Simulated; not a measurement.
# Nd6Sb2Fe, BLYP: a self-consistent calculation at fixed positions

Program: an electronic-structure code (development build), plane waves with its own PAW datasets. The cell is a known structure type with other elements put in, then strained and with its atoms displaced. It was generated, and needn't be a real material.

## Input

Lengths are in Å, energies in eV and positions fractional. Keys for the starting density, mixing and convergence are left out.

```yaml
crystal:
  lattice:
    - [8.215939, 0.061674, -0.029208]
    - [-4.054558, 7.066327, 0.000941]
    - [-0.015045, -0.008126, 4.215206]
  atoms:
    - { symbol: Nd, position: [0.614983, 0.984045, 0.515495] }
    - { symbol: Nd, position: [0.377495, 0.387333, 0.506326] }
    - { symbol: Nd, position: [0.005475, 0.607203, 0.516373] }
    - { symbol: Sb, position: [0.336593, 0.657753, 0.995578] }
    - { symbol: Sb, position: [0.673193, 0.338191, 0.022062] }
    - { symbol: Nd, position: [0.21831, 0.994899, 0.985579] }
    - { symbol: Nd, position: [0.766945, 0.759664, 0.972496] }
    - { symbol: Nd, position: [0.007337, 0.249175, 0.002704] }
    - { symbol: Fe, position: [0.994867, 0.993433, 0.457136] }
kpoints:
  mp_grid: { grid: [3, 3, 4], shift: [0.0, 0.5, 0.5] }
magnetization:
  spin_polarized: false
scf:
  occupations: { method: fermi_dirac, width: 0.0133 }
  lower_state_search: "off"
hamiltonian:
  pseudopotentials: { kind: paw }
  xc: blyp
basis:
  ecutwfc: 420
```

## Result

- Free energy: -61589.9927 eV per cell, -6843.3325 eV per atom (its zero depends on the PAW datasets)
- Energy extrapolated to zero smearing: -61589.9670 eV per cell
- Valence electrons: 130
- k-points at the start of the run: 18
- Spin: not polarised

Electrons near each atom are the smooth valence density's integral over a sphere (radii in Å: Nd 1.40, Sb 1.40, Fe 1.40). The spheres may overlap, only waves up to 11 Å⁻¹ are summed, and the values aren't ionic charges.

| Atom | Electrons |
|---|---|
| Nd 1 | 11.59 |
| Nd 2 | 11.61 |
| Nd 3 | 11.61 |
| Sb 4 | 13.35 |
| Sb 5 | 13.30 |
| Nd 6 | 11.72 |
| Nd 7 | 11.73 |
| Nd 8 | 11.72 |
| Fe 9 | 15.78 |

Long-wave Fourier components of the smooth valence density, as its integral over the cell times exp(-iG·r), in electrons:

| h k l | d, Å | Re | Im |
|---|---|---|---|
| 1 0 0 | 7.157 | 11.9 | -0.32 |
| 0 1 0 | 7.096 | 6.79 | 1.69 |
| 1 -1 0 | 7.064 | 11.2 | 2.40 |
| 0 0 1 | 4.215 | 9.49 | -0.36 |
| 1 1 0 | 4.127 | 15.0 | 4.41 |
| 2 -1 0 | 4.107 | 16.1 | -7.52 |
| 1 -2 0 | 4.073 | 17.5 | 1.94 |
| 1 0 -1 | 3.645 | -8.67 | 2.79 |
| 0 1 -1 | 3.630 | -7.00 | 1.08 |
| 1 -1 -1 | 3.626 | -7.62 | 0.96 |
| 1 0 1 | 3.619 | -7.32 | -2.66 |
| 0 1 1 | 3.618 | -13.5 | -3.10 |
| 1 -1 1 | 3.613 | -9.03 | -3.41 |
| 2 0 0 | 3.578 | 4.05 | -1.22 |

This state isn't known to be the ground state.
